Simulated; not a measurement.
# IrAs, PBE +U: a self-consistent calculation at fixed positions

Program: an electronic-structure code (development build), plane waves with its own PAW datasets. The cell is a known structure type with other elements put in, at an estimated volume. It was generated, and needn't be a real material.

## Input

Lengths are in Å, energies in eV and positions fractional. Keys for the starting density, mixing and convergence are left out.

```yaml
crystal:
  lattice:
    - [0.0, 2.70152072, 2.70152072]
    - [2.70152072, 0.0, 2.70152072]
    - [2.70152072, 2.70152072, 0.0]
  atoms:
    - { symbol: Ir, position: [0.0, 0.0, 0.0], spin: 4.0 }
    - { symbol: As, position: [0.5, 0.5, 0.5] }
kpoints:
  mp_grid: { grid: [6, 6, 6], shift: [0.0, 0.0, 0.0] }
magnetization:
  spin_polarized: true
scf:
  occupations: { method: fermi_dirac, width: 0.0475 }
hamiltonian:
  pseudopotentials: { kind: paw }
  xc: pbe
  hubbard:
    projectors: all-electron-ortho-atomic
    sites: [{ species: Ir, l: d, u_eff: 1.2 }]
basis:
  ecutwfc: 420
```

## Result

- Free energy: -16789.6861 eV per cell, -8394.8431 eV per atom (its zero depends on the PAW datasets)
- Energy extrapolated to zero smearing: -16789.6818 eV per cell
- Valence electrons: 32
- k-points at the start of the run: 16
- Spin: collinear, with every site's spin moment under 0.01 μB

Electrons near each atom are the smooth valence density's integral over a sphere (radii in Å: Ir 1.40, As 1.40). The spheres may overlap, only waves up to 11 Å⁻¹ are summed, and the values aren't ionic charges.

| Atom | Electrons |
|---|---|
| Ir 1 | 15.80 |
| As 2 | 13.94 |

Eigenvalues of the Hubbard occupation matrices (spin up; spin down):

- Ir 1 5d: 0.65 0.65 0.91 0.91 0.91; 0.65 0.65 0.91 0.91 0.91

Long-wave Fourier components of the smooth valence density, as its integral over the cell times exp(-iG·r), in electrons:

| h k l | d, Å | Re | Im |
|---|---|---|---|
| 0 0 1 | 3.119 | 0.13 | 0.00 |
| 0 1 0 | 3.119 | 0.13 | 0.00 |
| 1 0 0 | 3.119 | 0.13 | 0.00 |
| 1 1 1 | 3.119 | 0.13 | 0.00 |
| 0 1 1 | 2.701 | 18.1 | 0.00 |
| 1 0 1 | 2.701 | 18.1 | 0.00 |
| 1 1 0 | 2.701 | 18.1 | 0.00 |
| 0 1 -1 | 1.910 | 12.1 | 0.00 |
| 1 0 -1 | 1.910 | 12.1 | 0.00 |
| 1 1 2 | 1.910 | 12.1 | 0.00 |
| 1 2 1 | 1.910 | 12.1 | 0.00 |
| 1 -1 0 | 1.910 | 12.1 | 0.00 |
| 2 1 1 | 1.910 | 12.1 | 0.00 |
| 0 1 2 | 1.629 | -2.04 | 0.00 |

This state isn't known to be the ground state.
